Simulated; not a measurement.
# K3AsF6, r2SCAN: a self-consistent calculation at fixed positions

Program: an electronic-structure code (development build), plane waves with its own PAW datasets. The cell is a known structure type with other elements put in, then strained and with its atoms displaced. It was generated, and needn't be a real material.

## Input

Lengths are in Å, energies in eV and positions fractional. Keys for the starting density, mixing and convergence are left out.

```yaml
crystal:
  lattice:
    - [-0.055645, 4.508227, 4.229617]
    - [4.295231, -0.114652, 4.288624]
    - [4.167459, 4.439462, 0.013119]
  atoms:
    - { symbol: K, position: [0.255568, 0.252005, 0.244177] }
    - { symbol: K, position: [0.772398, 0.737449, 0.728454] }
    - { symbol: K, position: [0.01565, 0.000579, 0.972608] }
    - { symbol: As, position: [0.483835, 0.505975, 0.526779] }
    - { symbol: F, position: [0.699913, 0.273261, 0.287678] }
    - { symbol: F, position: [0.288866, 0.698898, 0.31856] }
    - { symbol: F, position: [0.264295, 0.734115, 0.708989] }
    - { symbol: F, position: [0.720753, 0.28654, 0.730281] }
    - { symbol: F, position: [0.268806, 0.297052, 0.710279] }
    - { symbol: F, position: [0.706712, 0.705, 0.286388] }
kpoints:
  mp_grid: { grid: [4, 4, 4], shift: [0.5, 0.5, 0.5] }
magnetization:
  spin_polarized: false
scf:
  occupations: { method: fermi_dirac }
  lower_state_search: "off"
hamiltonian:
  pseudopotentials: { kind: paw }
  xc: r2scan
total_charge: -2
basis:
  ecutwfc: 500
```

## Result

- Free energy: -14337.3538 eV per cell, -1433.7354 eV per atom (its zero depends on the PAW datasets)
- Energy extrapolated to zero smearing: -14337.3271 eV per cell
- Valence electrons: 86
- k-points at the start of the run: 32
- Spin: not polarised

Electrons near each atom are the smooth valence density's integral over a sphere (radii in Å: K 1.40, As 1.40, F 0.96). The spheres may overlap, only waves up to 11 Å⁻¹ are summed, and the values aren't ionic charges.

| Atom | Electrons |
|---|---|
| K 1 | 7.92 |
| K 2 | 7.92 |
| K 3 | 8.08 |
| As 4 | 15.97 |
| F 5 | 6.78 |
| F 6 | 6.82 |
| F 7 | 6.88 |
| F 8 | 6.79 |
| F 9 | 6.85 |
| F 10 | 6.84 |

Long-wave Fourier components of the smooth valence density, as its integral over the cell times exp(-iG·r), in electrons:

| h k l | d, Å | Re | Im |
|---|---|---|---|
| 0 1 0 | 5.128 | -14.9 | 0.21 |
| 1 0 0 | 5.034 | -12.6 | -2.32 |
| 1 1 1 | 4.957 | -12.8 | 1.66 |
| 0 0 1 | 4.932 | -15.7 | 3.68 |
| 1 0 1 | 4.528 | 19.6 | 4.26 |
| 0 1 1 | 4.256 | 18.6 | -3.88 |
| 1 1 0 | 4.252 | 19.3 | 1.31 |
| 1 -1 0 | 3.168 | 16.3 | -0.21 |
| 0 1 -1 | 3.115 | 17.6 | -2.12 |
| 2 1 1 | 3.084 | 16.4 | 1.65 |
| 1 1 2 | 3.039 | 16.1 | 2.38 |
| 1 2 1 | 3.033 | 15.9 | -2.94 |
| 1 0 -1 | 2.983 | 15.2 | -0.79 |
| 1 -1 1 | 2.743 | -1.45 | -1.31 |

This state isn't known to be the ground state.
